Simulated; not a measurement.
# SrMg, PBE: a self-consistent calculation at fixed positions

Program: an electronic-structure code (development build), plane waves with its own PAW datasets. The cell matches entry 1522615 of the Crystallography Open Database, at 1.046 times its volume per atom.

## Input

Lengths are in Å, energies in eV and positions fractional. Keys for the starting density, mixing and convergence are left out.

```yaml
crystal:
  lattice:
    - [3.967016, 0.0, 0.0]
    - [0.0, 3.967016, 0.0]
    - [0.0, 0.0, 3.967016]
  atoms:
    - { symbol: Sr, position: [0.5, 0.5, 0.5] }
    - { symbol: Mg, position: [0.0, 0.0, 0.0] }
kpoints:
  mp_grid: { grid: [5, 5, 5], shift: [0.5, 0.5, 0.5] }
magnetization:
  spin_polarized: false
scf:
  occupations: { method: gaussian, width: 0.0146 }
  lower_state_search: "off"
hamiltonian:
  pseudopotentials: { kind: paw }
  xc: pbe
basis:
  ecutwfc: 420
```

## Result

- Free energy: -5467.9549 eV per cell, -2733.9775 eV per atom (its zero depends on the PAW datasets)
- Energy extrapolated to zero smearing: -5467.9546 eV per cell
- Valence electrons: 20
- k-points at the start of the run: 10
- Spin: not polarised

Electrons near each atom are the smooth valence density's integral over a sphere (radii in Å: Sr 1.40, Mg 1.40). The spheres may overlap, only waves up to 11 Å⁻¹ are summed, and the values aren't ionic charges.

| Atom | Electrons |
|---|---|
| Sr 1 | 8.08 |
| Mg 2 | 8.87 |

Long-wave Fourier components of the smooth valence density, as its integral over the cell times exp(-iG·r), in electrons:

| h k l | d, Å | Re | Im |
|---|---|---|---|
| 0 0 1 | 3.967 | 1.89 | 0.00 |
| 0 1 0 | 3.967 | 1.89 | 0.00 |
| 1 0 0 | 3.967 | 1.89 | 0.00 |
| 0 1 1 | 2.805 | 11.1 | 0.00 |
| 0 1 -1 | 2.805 | 11.1 | 0.00 |
| 1 0 1 | 2.805 | 11.1 | 0.00 |
| 1 0 -1 | 2.805 | 11.1 | 0.00 |
| 1 1 0 | 2.805 | 11.1 | 0.00 |
| 1 -1 0 | 2.805 | 11.1 | 0.00 |
| 1 1 1 | 2.290 | 3.01 | 0.00 |
| 1 1 -1 | 2.290 | 3.01 | 0.00 |
| 1 -1 1 | 2.290 | 3.01 | 0.00 |
| 1 -1 -1 | 2.290 | 3.01 | 0.00 |
| 0 0 2 | 1.984 | 8.02 | 0.00 |

This state isn't known to be the ground state.
